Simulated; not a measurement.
# Ba2Zn2P2F2, PBE: a self-consistent calculation at fixed positions

Program: an electronic-structure code (development build), plane waves with its own PAW datasets. The cell is strained, with displaced atoms. It was generated, and needn't be a real material.

## Input

Lengths are in Å, energies in eV and positions fractional. Keys for the starting density, mixing and convergence are left out.

```yaml
crystal:
  lattice:
    - [4.082055, -0.000737, 0.009992]
    - [-0.000737, 4.060999, 0.002574]
    - [0.022735, 0.005856, 9.273379]
  atoms:
    - { symbol: Ba, position: [0.166547, 0.244512, 0.320285] }
    - { symbol: Ba, position: [0.710384, 0.78352, 0.690786] }
    - { symbol: Zn, position: [0.271841, 0.668208, 0.013627] }
    - { symbol: Zn, position: [0.761037, 0.242125, 0.028669] }
    - { symbol: P, position: [0.720496, 0.825032, 0.137231] }
    - { symbol: P, position: [0.237294, 0.33347, 0.850572] }
    - { symbol: F, position: [0.254487, 0.766882, 0.487895] }
    - { symbol: F, position: [0.864929, 0.279273, 0.50314] }
kpoints:
  mp_grid: { grid: [5, 5, 2], shift: [0.0, 0.5, 0.0] }
magnetization:
  spin_polarized: false
scf:
  occupations: { method: cold, width: 0.034 }
  lower_state_search: "off"
hamiltonian:
  pseudopotentials: { kind: paw }
  xc: pbe
basis:
  ecutwfc: 420
```

## Result

- Free energy: -21671.5860 eV per cell, -2708.9483 eV per atom (its zero depends on the PAW datasets)
- Energy extrapolated to zero smearing: -21671.5860 eV per cell
- Valence electrons: 68
- k-points at the start of the run: 26
- Spin: not polarised

Electrons near each atom are the smooth valence density's integral over a sphere (radii in Å: Ba 1.40, Zn 1.40, P 1.39, F 0.96). The spheres may overlap, only waves up to 11 Å⁻¹ are summed, and the values aren't ionic charges.

| Atom | Electrons |
|---|---|
| Ba 1 | 7.58 |
| Ba 2 | 7.39 |
| Zn 3 | 11.81 |
| Zn 4 | 11.76 |
| P 5 | 5.07 |
| P 6 | 4.81 |
| F 7 | 6.71 |
| F 8 | 6.77 |

Long-wave Fourier components of the smooth valence density, as its integral over the cell times exp(-iG·r), in electrons:

| h k l | d, Å | Re | Im |
|---|---|---|---|
| 0 0 1 | 9.273 | 7.69 | -2.94 |
| 0 0 2 | 4.637 | 22.2 | -3.99 |
| 1 0 0 | 4.082 | 4.36 | -1.08 |
| 0 1 0 | 4.061 | -3.58 | -1.20 |
| 1 0 1 | 3.743 | -8.89 | -0.96 |
| 1 0 -1 | 3.729 | -1.70 | 4.33 |
| 0 1 1 | 3.722 | -9.48 | -1.71 |
| 0 1 -1 | 3.718 | 1.33 | 0.42 |
| 0 0 3 | 3.091 | 7.64 | -8.57 |
| 1 0 2 | 3.071 | 13.5 | 0.29 |
| 0 1 2 | 3.057 | 0.93 | -2.24 |
| 1 0 -2 | 3.056 | -8.57 | -4.23 |
| 0 1 -2 | 3.053 | -10.2 | 0.87 |
| 1 -1 0 | 2.880 | -16.4 | 13.3 |

This state isn't known to be the ground state.
